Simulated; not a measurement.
# CdSe, r2SCAN: a self-consistent calculation at fixed positions

Program: an electronic-structure code (development build), plane waves with its own PAW datasets. The cell is a known structure type with other elements put in, at an estimated volume. It was generated, and needn't be a real material.

## Input

Lengths are in Å, energies in eV and positions fractional. Keys for the starting density, mixing and convergence are left out.

```yaml
crystal:
  lattice:
    - [0.0, 3.100664, 3.100664]
    - [3.100664, 0.0, 3.100664]
    - [3.100664, 3.100664, 0.0]
  atoms:
    - { symbol: Cd, position: [0.0, 0.0, 0.0] }
    - { symbol: Se, position: [0.5, 0.5, 0.5] }
kpoints:
  mp_grid: { grid: [5, 5, 5], shift: [0.0, 0.0, 0.0] }
magnetization:
  spin_polarized: false
scf:
  occupations: { method: fermi_dirac }
  lower_state_search: "off"
hamiltonian:
  pseudopotentials: { kind: paw }
  xc: r2scan
basis:
  ecutwfc: 500
```

## Result

- Free energy: -13747.0799 eV per cell, -6873.5399 eV per atom (its zero depends on the PAW datasets)
- Energy extrapolated to zero smearing: -13747.0724 eV per cell
- Valence electrons: 36
- k-points at the start of the run: 10
- Spin: not polarised

Electrons near each atom are the smooth valence density's integral over a sphere (radii in Å: Cd 1.40, Se 1.40). The spheres may overlap, only waves up to 11 Å⁻¹ are summed, and the values aren't ionic charges.

| Atom | Electrons |
|---|---|
| Cd 1 | 18.39 |
| Se 2 | 14.89 |

Long-wave Fourier components of the smooth valence density, as its integral over the cell times exp(-iG·r), in electrons:

| h k l | d, Å | Re | Im |
|---|---|---|---|
| 0 1 0 | 3.580 | 2.75 | 0.00 |
| 1 0 0 | 3.580 | 2.75 | 0.00 |
| 1 1 1 | 3.580 | 2.75 | 0.00 |
| 0 0 1 | 3.580 | 2.75 | 0.00 |
| 0 1 1 | 3.101 | 24.8 | 0.00 |
| 1 0 1 | 3.101 | 24.8 | 0.00 |
| 1 1 0 | 3.101 | 24.8 | 0.00 |
| 0 1 -1 | 2.192 | 18.8 | 0.00 |
| 1 0 -1 | 2.192 | 18.8 | 0.00 |
| 1 1 2 | 2.192 | 18.8 | 0.00 |
| 1 2 1 | 2.192 | 18.8 | 0.00 |
| 1 -1 0 | 2.192 | 18.8 | 0.00 |
| 2 1 1 | 2.192 | 18.8 | 0.00 |
| 0 2 1 | 1.870 | 1.36 | 0.00 |

This state isn't known to be the ground state.
